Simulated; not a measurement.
# Mg8Ca4, BLYP: a self-consistent calculation at fixed positions

Program: an electronic-structure code (development build), plane waves with its own PAW datasets. The cell is a slab in vacuum. It was generated, and needn't be a real material.

## Input

Lengths are in Å, energies in eV and positions fractional. Keys for the starting density, mixing and convergence are left out.

```yaml
crystal:
  lattice:
    - [6.1509, 0.0, 0.0]
    - [0.124461, 10.228041, 0.0]
    - [0.0, 0.0, 12.487316]
  atoms:
    - { symbol: Mg, position: [0.24817, 0.001813, 0.210116] }
    - { symbol: Mg, position: [0.229904, 0.497936, 0.221711] }
    - { symbol: Mg, position: [0.011409, 0.259585, 0.14865] }
    - { symbol: Mg, position: [0.999399, 0.762237, 0.292459] }
    - { symbol: Mg, position: [0.249638, 0.264836, 0.360777] }
    - { symbol: Mg, position: [0.51048, 0.763021, 0.297962] }
    - { symbol: Mg, position: [0.498462, 0.243914, 0.138022] }
    - { symbol: Mg, position: [0.241204, 0.744142, 0.075513] }
    - { symbol: Ca, position: [0.735914, 0.084642, 0.361602] }
    - { symbol: Ca, position: [0.764414, 0.555463, 0.056607] }
    - { symbol: Ca, position: [0.756458, 0.442945, 0.365387] }
    - { symbol: Ca, position: [0.756873, 0.929372, 0.078878] }
kpoints:
  mp_grid: { grid: [3, 2, 1], shift: [0.0, 0.5, 0.0] }
magnetization:
  spin_polarized: false
scf:
  occupations: { method: fermi_dirac }
  lower_state_search: "off"
hamiltonian:
  pseudopotentials: { kind: paw }
  xc: blyp
basis:
  ecutwfc: 420
```

## Result

- Free energy: -22703.1697 eV per cell, -1891.9308 eV per atom (its zero depends on the PAW datasets)
- Energy extrapolated to zero smearing: -22703.0124 eV per cell
- Valence electrons: 120
- k-points at the start of the run: 3
- Spin: not polarised

Electrons near each atom are the smooth valence density's integral over a sphere (radii in Å: Mg 1.40, Ca 1.40). The spheres may overlap, only waves up to 11 Å⁻¹ are summed, and the values aren't ionic charges.

| Atom | Electrons |
|---|---|
| Mg 1 | 8.88 |
| Mg 2 | 8.88 |
| Mg 3 | 8.88 |
| Mg 4 | 8.86 |
| Mg 5 | 8.85 |
| Mg 6 | 8.83 |
| Mg 7 | 8.85 |
| Mg 8 | 8.84 |
| Ca 9 | 8.33 |
| Ca 10 | 8.30 |
| Ca 11 | 8.32 |
| Ca 12 | 8.33 |

Long-wave Fourier components of the smooth valence density, as its integral over the cell times exp(-iG·r), in electrons:

| h k l | d, Å | Re | Im |
|---|---|---|---|
| 0 0 1 | 12.487 | 18.0 | -87.2 |
| 0 1 0 | 10.228 | -0.96 | -1.05 |
| 0 1 1 | 7.913 | -2.53 | 7.81 |
| 0 1 -1 | 7.913 | 2.96 | 9.41 |
| 0 0 2 | 6.244 | -23.9 | -9.85 |
| 1 0 0 | 6.150 | 2.49 | -3.25 |
| 1 0 1 | 5.518 | -7.36 | -4.46 |
| 1 0 -1 | 5.518 | 10.7 | -0.42 |
| 0 1 2 | 5.329 | -1.87 | -1.41 |
| 0 1 -2 | 5.329 | -3.25 | 3.61 |
| 1 1 0 | 5.299 | -3.99 | 1.44 |
| 1 -1 0 | 5.243 | -2.34 | -0.81 |
| 0 2 0 | 5.114 | -14.0 | 3.50 |
| 1 1 1 | 4.878 | 4.39 | 4.29 |

This state isn't known to be the ground state.
